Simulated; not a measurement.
# Ir4As8, PBE: a self-consistent calculation at fixed positions

Program: an electronic-structure code (development build), plane waves with its own PAW datasets. The cell is strained, with displaced atoms. It was generated, and needn't be a real material.

## Input

Lengths are in Å, energies in eV and positions fractional. Keys for the starting density, mixing and convergence are left out.

```yaml
crystal:
  lattice:
    - [5.979035, 0.017922, 0.047906]
    - [0.017972, 5.945867, 0.008487]
    - [-2.350687, 0.000732, 5.628274]
  atoms:
    - { symbol: Ir, position: [0.281542, 0.987608, 0.294914] }
    - { symbol: Ir, position: [0.717578, 0.490808, 0.206689] }
    - { symbol: Ir, position: [0.711047, 0.013422, 0.689354] }
    - { symbol: Ir, position: [0.291741, 0.517287, 0.796235] }
    - { symbol: As, position: [0.338882, 0.354121, 0.170741] }
    - { symbol: As, position: [0.669044, 0.862553, 0.319498] }
    - { symbol: As, position: [0.661838, 0.627017, 0.819696] }
    - { symbol: As, position: [0.334131, 0.128686, 0.693271] }
    - { symbol: As, position: [0.159565, 0.633105, 0.360224] }
    - { symbol: As, position: [0.840853, 0.132403, 0.12993] }
    - { symbol: As, position: [0.844843, 0.363835, 0.629159] }
    - { symbol: As, position: [0.137486, 0.868401, 0.865178] }
kpoints:
  mp_grid: { grid: [3, 3, 3], shift: [0.5, 0.5, 0.0] }
magnetization:
  spin_polarized: false
scf:
  occupations: { method: fermi_dirac }
  lower_state_search: "off"
hamiltonian:
  pseudopotentials: { kind: paw }
  xc: pbe
basis:
  ecutwfc: 420
```

## Result

- Free energy: -86594.0989 eV per cell, -7216.1749 eV per atom (its zero depends on the PAW datasets)
- Energy extrapolated to zero smearing: -86594.0972 eV per cell
- Valence electrons: 188
- k-points at the start of the run: 14
- Spin: not polarised

Electrons near each atom are the smooth valence density's integral over a sphere (radii in Å: Ir 1.40, As 1.40). The spheres may overlap, only waves up to 11 Å⁻¹ are summed, and the values aren't ionic charges.

| Atom | Electrons |
|---|---|
| Ir 1 | 16.43 |
| Ir 2 | 16.48 |
| Ir 3 | 16.46 |
| Ir 4 | 16.44 |
| As 5 | 14.58 |
| As 6 | 14.62 |
| As 7 | 14.62 |
| As 8 | 14.49 |
| As 9 | 14.36 |
| As 10 | 14.35 |
| As 11 | 14.40 |
| As 12 | 14.39 |

Long-wave Fourier components of the smooth valence density, as its integral over the cell times exp(-iG·r), in electrons:

| h k l | d, Å | Re | Im |
|---|---|---|---|
| 0 1 0 | 5.946 | 0.77 | -0.10 |
| 0 0 1 | 5.647 | 0.57 | -0.11 |
| 1 0 0 | 5.535 | -9.81 | 1.06 |
| 1 0 -1 | 5.012 | -0.69 | -1.61 |
| 0 1 1 | 4.100 | -6.50 | -1.15 |
| 0 1 -1 | 4.089 | -7.50 | -0.97 |
| 1 1 0 | 4.065 | 3.90 | 0.20 |
| 1 -1 0 | 4.038 | -0.98 | -1.66 |
| 1 1 -1 | 3.839 | 22.6 | -0.74 |
| 1 -1 -1 | 3.825 | 25.3 | -2.92 |
| 1 0 1 | 3.368 | 0.40 | -2.41 |
| 1 0 -2 | 3.019 | -10.7 | 1.64 |
| 0 2 0 | 2.973 | 29.9 | -1.60 |
| 2 0 -1 | 2.968 | 2.31 | -2.38 |

This state isn't known to be the ground state.
